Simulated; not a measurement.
# Se4GeHgCu2, LDA with spin-orbit coupling: a self-consistent calculation at fixed positions

Program: an electronic-structure code (development build), plane waves with its own PAW datasets. The cell is a known structure type with other elements put in, then strained and with its atoms displaced. It was generated, and needn't be a real material.

## Input

Lengths are in Å, energies in eV and positions fractional. Keys for the starting density, mixing and convergence are left out.

```yaml
crystal:
  lattice:
    - [0.060036, 5.741127, 0.001493]
    - [5.790792, 0.060036, 0.018812]
    - [2.907343, 2.899148, -5.485211]
  atoms:
    - { symbol: Se, position: [0.423825, 0.445182, 0.731747] }
    - { symbol: Se, position: [0.534387, 0.07765, 0.338537] }
    - { symbol: Se, position: [0.935472, 0.903092, 0.698894] }
    - { symbol: Se, position: [0.125532, 0.63556, 0.303566] }
    - { symbol: Ge, position: [0.533117, 0.500691, 0.955692] }
    - { symbol: Hg, position: [0.021305, 0.059585, 0.938145] }
    - { symbol: Cu, position: [0.725666, 0.234224, 0.45411], spin: 1, spin_axis: [0.42433, 0.42313, -0.80057] }
    - { symbol: Cu, position: [0.197373, 0.761254, 0.524363], spin: 1, spin_axis: [0.42433, 0.42313, -0.80057] }
kpoints:
  mp_grid: { grid: [4, 4, 4], shift: [0.0, 0.5, 0.0] }
magnetization:
  noncollinear: true
  spin_orbit: true
scf:
  occupations: { method: fermi_dirac }
hamiltonian:
  pseudopotentials: { kind: paw_fr }
  xc: lda
basis:
  ecutwfc: 420
```

## Result

- Free energy: -52419.9632 eV per cell, -6552.4954 eV per atom (its zero depends on the PAW datasets)
- Energy extrapolated to zero smearing: -52419.9395 eV per cell
- Valence electrons: 136
- k-points at the start of the run: 64
- Spin: spinor wavefunctions, with every site's spin moment under 0.01 μB

Electrons near each atom are the smooth valence density's integral over a sphere (radii in Å: Se 1.40, Ge 1.40, Hg 1.40, Cu 1.40). The spheres may overlap, only waves up to 11 Å⁻¹ are summed, and the values aren't ionic charges.

| Atom | Electrons |
|---|---|
| Se 1 | 15.39 |
| Se 2 | 15.43 |
| Se 3 | 15.72 |
| Se 4 | 15.07 |
| Ge 5 | 13.10 |
| Hg 6 | 18.65 |
| Cu 7 | 18.76 |
| Cu 8 | 19.84 |

Long-wave Fourier components of the smooth valence density, as its integral over the cell times exp(-iG·r), in electrons:

| h k l | d, Å | Re | Im |
|---|---|---|---|
| 0 0 1 | 5.495 | -24.3 | 9.48 |
| 0 1 0 | 5.136 | 7.94 | 1.15 |
| 0 1 1 | 5.109 | -9.07 | -9.66 |
| 1 0 0 | 5.089 | 4.51 | -6.75 |
| 1 0 1 | 5.087 | 4.25 | 7.50 |
| 1 1 1 | 4.119 | -2.64 | -1.86 |
| 1 -1 0 | 4.035 | -5.52 | -10.9 |
| 1 1 0 | 3.304 | 56.8 | 36.3 |
| 1 1 2 | 3.288 | 32.3 | -23.6 |
| 1 -1 1 | 3.259 | 51.7 | 61.7 |
| 1 -1 -1 | 3.246 | 56.7 | -41.6 |
| 0 1 -1 | 3.105 | -1.78 | -4.68 |
| 1 0 -1 | 3.089 | -0.94 | -4.57 |
| 1 0 2 | 3.088 | -4.05 | -1.56 |

This state isn't known to be the ground state.
